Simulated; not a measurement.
# B2CeCo2, PBEsol: a self-consistent calculation at fixed positions

Program: an electronic-structure code (development build), plane waves with its own PAW datasets. The cell is a known structure type with other elements put in, at an estimated volume. It was generated, and needn't be a real material.

## Input

Lengths are in Å, energies in eV and positions fractional. Keys for the starting density, mixing and convergence are left out.

```yaml
crystal:
  lattice:
    - [0.0, 3.686821, 0.0]
    - [3.686821, 0.0, 0.0]
    - [1.84341, 1.84341, -4.552665]
  atoms:
    - { symbol: B, position: [0.377, 0.377, 0.246] }
    - { symbol: B, position: [0.623, 0.623, 0.754] }
    - { symbol: Ce, position: [0.0, 0.0, 0.0] }
    - { symbol: Co, position: [0.75, 0.25, 0.5] }
    - { symbol: Co, position: [0.25, 0.75, 0.5] }
kpoints:
  mp_grid: { grid: [5, 5, 4], shift: [0.5, 0.5, 0.0] }
magnetization:
  spin_polarized: false
scf:
  occupations: { method: fermi_dirac }
  lower_state_search: "off"
hamiltonian:
  pseudopotentials: { kind: paw }
  xc: pbesol
basis:
  ecutwfc: 420
```

## Result

- Free energy: -16978.1783 eV per cell, -3395.6357 eV per atom (its zero depends on the PAW datasets)
- Energy extrapolated to zero smearing: -16978.1073 eV per cell
- Valence electrons: 52
- k-points at the start of the run: 33
- Spin: not polarised

Electrons near each atom are the smooth valence density's integral over a sphere (radii in Å: B 1.15, Ce 1.40, Co 1.39). The spheres may overlap, only waves up to 11 Å⁻¹ are summed, and the values aren't ionic charges.

| Atom | Electrons |
|---|---|
| B 1 | 2.72 |
| B 2 | 2.72 |
| Ce 3 | 9.40 |
| Co 4 | 17.09 |
| Co 5 | 17.09 |

Long-wave Fourier components of the smooth valence density, as its integral over the cell times exp(-iG·r), in electrons:

| h k l | d, Å | Re | Im |
|---|---|---|---|
| 0 0 1 | 4.553 | -21.8 | 0.00 |
| 0 1 0 | 3.417 | 3.26 | 0.00 |
| 0 1 1 | 3.417 | 3.26 | 0.00 |
| 1 0 0 | 3.417 | 3.26 | 0.00 |
| 1 0 1 | 3.417 | 3.26 | 0.00 |
| 1 1 1 | 2.607 | -17.8 | 0.00 |
| 1 -1 0 | 2.607 | -17.8 | 0.00 |
| 0 1 2 | 2.343 | 3.68 | 0.00 |
| 1 0 2 | 2.343 | 3.68 | 0.00 |
| 0 1 -1 | 2.343 | 3.68 | 0.00 |
| 1 0 -1 | 2.343 | 3.68 | 0.00 |
| 0 0 2 | 2.276 | 21.9 | 0.00 |
| 1 1 2 | 2.262 | 23.4 | 0.00 |
| 1 -1 1 | 2.262 | 23.4 | 0.00 |

This state isn't known to be the ground state.
